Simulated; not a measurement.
# ClOSe2, r2SCAN: a self-consistent calculation at fixed positions

Program: an electronic-structure code (development build), plane waves with its own PAW datasets. The cell is a known structure type with other elements put in, at an estimated volume. It was generated, and needn't be a real material.

## Input

Lengths are in Å, energies in eV and positions fractional. Keys for the starting density, mixing and convergence are left out.

```yaml
crystal:
  lattice:
    - [1.898451, 3.288207, 0.0]
    - [-1.898451, 3.288207, 0.0]
    - [0.0, -2.192138, 6.916349]
  atoms:
    - { symbol: Cl, position: [0.5, 0.5, 0.5] }
    - { symbol: O, position: [0.0, 0.0, 0.0] }
    - { symbol: Se, position: [0.2656, 0.2656, 0.7968] }
    - { symbol: Se, position: [0.7344, 0.7344, 0.2032] }
kpoints:
  mp_grid: { grid: [6, 6, 3], shift: [0.0, 0.0, 0.0] }
magnetization:
  spin_polarized: false
scf:
  occupations: { method: fermi_dirac }
  lower_state_search: "off"
hamiltonian:
  pseudopotentials: { kind: paw }
  xc: r2scan
basis:
  ecutwfc: 500
```

## Result

- Free energy: -12602.0819 eV per cell, -3150.5205 eV per atom (its zero depends on the PAW datasets)
- Energy extrapolated to zero smearing: -12602.0217 eV per cell
- Valence electrons: 45
- k-points at the start of the run: 34
- Spin: not polarised

Electrons near each atom are the smooth valence density's integral over a sphere (radii in Å: Cl 1.28, O 0.95, Se 1.40). The spheres may overlap, only waves up to 11 Å⁻¹ are summed, and the values aren't ionic charges.

| Atom | Electrons |
|---|---|
| Cl 1 | 6.00 |
| O 2 | 5.25 |
| Se 3 | 14.45 |
| Se 4 | 14.45 |

Long-wave Fourier components of the smooth valence density, as its integral over the cell times exp(-iG·r), in electrons:

| h k l | d, Å | Re | Im |
|---|---|---|---|
| 0 0 1 | 6.916 | 8.00 | 0.00 |
| 0 0 2 | 3.458 | -10.6 | 0.00 |
| 1 0 0 | 3.248 | -1.43 | 0.00 |
| 0 1 0 | 3.248 | -1.43 | 0.00 |
| 1 1 -1 | 3.248 | -1.44 | 0.00 |
| 1 0 -1 | 3.135 | -13.5 | 0.00 |
| 0 1 -1 | 3.135 | -13.5 | 0.00 |
| 1 1 0 | 3.135 | -13.5 | 0.00 |
| 1 0 1 | 2.777 | 26.0 | 0.00 |
| 0 1 1 | 2.777 | 26.0 | 0.00 |
| 1 1 -2 | 2.777 | 26.0 | 0.00 |
| 1 0 -2 | 2.577 | -7.90 | 0.00 |
| 0 1 -2 | 2.577 | -7.90 | 0.00 |
| 1 1 1 | 2.577 | -7.90 | 0.00 |

This state isn't known to be the ground state.
